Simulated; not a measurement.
# Pr2Ti2S2O5, PBE: a self-consistent calculation at fixed positions

Program: an electronic-structure code (development build), plane waves with its own PAW datasets. The cell is disordered. It was generated, and needn't be a real material.

## Input

Lengths are in Å, energies in eV and positions fractional. Keys for the starting density, mixing and convergence are left out.

```yaml
crystal:
  lattice:
    - [5.772968, 0.319551, -0.712156]
    - [-1.245627, 5.496607, -0.094083]
    - [-0.125268, 1.219682, 5.468444]
  atoms:
    - { symbol: Pr, position: [0.127137, 0.725355, 0.065353] }
    - { symbol: Pr, position: [0.699941, 0.972974, 0.64222] }
    - { symbol: Ti, position: [0.514141, 0.441462, 0.932142] }
    - { symbol: Ti, position: [0.033144, 0.481265, 0.601611] }
    - { symbol: S, position: [0.26855, 0.121798, 0.691705] }
    - { symbol: S, position: [0.670356, 0.625741, 0.328542] }
    - { symbol: O, position: [0.059306, 0.182078, 0.956197] }
    - { symbol: O, position: [0.858696, 0.299624, 0.267385] }
    - { symbol: O, position: [0.283995, 0.350401, 0.358708] }
    - { symbol: O, position: [0.512353, 0.000263, 0.188918] }
    - { symbol: O, position: [0.128816, 0.064458, 0.319396] }
kpoints:
  mp_grid: { grid: [3, 4, 4], shift: [0.5, 0.0, 0.0] }
magnetization:
  spin_polarized: false
scf:
  occupations: { method: fermi_dirac }
  lower_state_search: "off"
hamiltonian:
  pseudopotentials: { kind: paw }
  xc: pbe
basis:
  ecutwfc: 420
```

## Result

- Free energy: -23501.6996 eV per cell, -2136.5181 eV per atom (its zero depends on the PAW datasets)
- Energy extrapolated to zero smearing: -23501.2210 eV per cell
- Valence electrons: 92
- k-points at the start of the run: 26
- Spin: not polarised

Electrons near each atom are the smooth valence density's integral over a sphere (radii in Å: Pr 1.40, Ti 1.40, S 1.32, O 0.95). The spheres may overlap, only waves up to 11 Å⁻¹ are summed, and the values aren't ionic charges.

| Atom | Electrons |
|---|---|
| Pr 1 | 10.40 |
| Pr 2 | 10.36 |
| Ti 3 | 10.51 |
| Ti 4 | 10.73 |
| S 5 | 5.41 |
| S 6 | 5.20 |
| O 7 | 5.45 |
| O 8 | 5.40 |
| O 9 | 5.46 |
| O 10 | 5.42 |
| O 11 | 5.37 |

Long-wave Fourier components of the smooth valence density, as its integral over the cell times exp(-iG·r), in electrons:

| h k l | d, Å | Re | Im |
|---|---|---|---|
| 1 0 0 | 5.718 | 6.58 | -6.04 |
| 0 1 0 | 5.466 | -3.18 | -10.2 |
| 0 0 1 | 5.462 | 1.07 | -4.37 |
| 0 1 1 | 4.277 | -1.87 | 1.92 |
| 1 -1 0 | 4.264 | 0.84 | 4.02 |
| 1 0 -1 | 4.163 | -2.67 | -4.62 |
| 1 -1 -1 | 3.785 | 8.09 | -11.3 |
| 1 0 1 | 3.766 | -8.74 | -5.56 |
| 1 1 0 | 3.699 | -6.50 | 0.03 |
| 0 1 -1 | 3.551 | -1.06 | 5.27 |
| 1 1 1 | 3.151 | 10.7 | -3.51 |
| 1 -1 1 | 3.054 | -0.01 | -6.27 |
| 1 1 -1 | 2.981 | 24.4 | 3.28 |
| 2 0 0 | 2.859 | 7.71 | -15.3 |

This state isn't known to be the ground state.
